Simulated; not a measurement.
# PbAgRb2Cl6, a composed functional: a self-consistent calculation at fixed positions

Program: an electronic-structure code (development build), plane waves with its own PAW datasets. The cell is a known structure type with other elements put in, at an estimated volume. It was generated, and needn't be a real material.

## Input

Lengths are in Å, energies in eV and positions fractional. Keys for the starting density, mixing and convergence are left out.

```yaml
crystal:
  lattice:
    - [0.0, 5.370864, 5.370864]
    - [5.370864, 0.0, 5.370864]
    - [5.370864, 5.370864, 0.0]
  atoms:
    - { symbol: Pb, position: [0.0, 0.0, 0.0] }
    - { symbol: Ag, position: [0.5, 0.5, 0.5] }
    - { symbol: Rb, position: [0.75, 0.75, 0.75] }
    - { symbol: Rb, position: [0.25, 0.25, 0.25] }
    - { symbol: Cl, position: [0.7522, 0.7522, 0.2478] }
    - { symbol: Cl, position: [0.2478, 0.2478, 0.7522] }
    - { symbol: Cl, position: [0.2478, 0.7522, 0.7522] }
    - { symbol: Cl, position: [0.7522, 0.2478, 0.2478] }
    - { symbol: Cl, position: [0.7522, 0.2478, 0.7522] }
    - { symbol: Cl, position: [0.2478, 0.7522, 0.2478] }
kpoints:
  mp_grid: { grid: [3, 3, 3], shift: [0.0, 0.0, 0.0] }
magnetization:
  spin_polarized: false
scf:
  occupations: { method: fermi_dirac }
  lower_state_search: "off"
hamiltonian:
  pseudopotentials: { kind: paw }
  xc: { exchange: { rpbe: 0.42, b88: 0.58 }, correlation: pbe }
basis:
  ecutwfc: 420
```

## Result

- Free energy: -32610.0156 eV per cell, -3261.0016 eV per atom (its zero depends on the PAW datasets)
- Energy extrapolated to zero smearing: -32609.9857 eV per cell
- Valence electrons: 93
- k-points at the start of the run: 4
- Spin: not polarised

Electrons near each atom are the smooth valence density's integral over a sphere (radii in Å: Pb 1.40, Ag 1.40, Rb 1.40, Cl 1.28). The spheres may overlap, only waves up to 11 Å⁻¹ are summed, and the values aren't ionic charges.

| Atom | Electrons |
|---|---|
| Pb 1 | 11.92 |
| Ag 2 | 17.83 |
| Rb 3 | 7.43 |
| Rb 4 | 7.43 |
| Cl 5 | 6.21 |
| Cl 6 | 6.21 |
| Cl 7 | 6.21 |
| Cl 8 | 6.21 |
| Cl 9 | 6.21 |
| Cl 10 | 6.21 |

Long-wave Fourier components of the smooth valence density, as its integral over the cell times exp(-iG·r), in electrons:

| h k l | d, Å | Re | Im |
|---|---|---|---|
| 0 1 0 | 6.202 | -4.88 | 0.00 |
| 1 0 0 | 6.202 | -4.88 | 0.00 |
| 1 1 1 | 6.202 | -4.88 | 0.00 |
| 0 0 1 | 6.202 | -4.88 | 0.00 |
| 0 1 1 | 5.371 | 25.5 | 0.00 |
| 1 0 1 | 5.371 | 25.5 | 0.00 |
| 1 1 0 | 5.371 | 25.5 | 0.00 |
| 1 1 2 | 3.798 | 24.9 | 0.00 |
| 1 2 1 | 3.798 | 24.9 | 0.00 |
| 1 -1 0 | 3.798 | 24.9 | 0.00 |
| 2 1 1 | 3.798 | 24.9 | 0.00 |
| 0 1 -1 | 3.798 | 24.9 | 0.00 |
| 1 0 -1 | 3.798 | 24.9 | 0.00 |
| 0 2 1 | 3.239 | -5.40 | 0.00 |

This state isn't known to be the ground state.
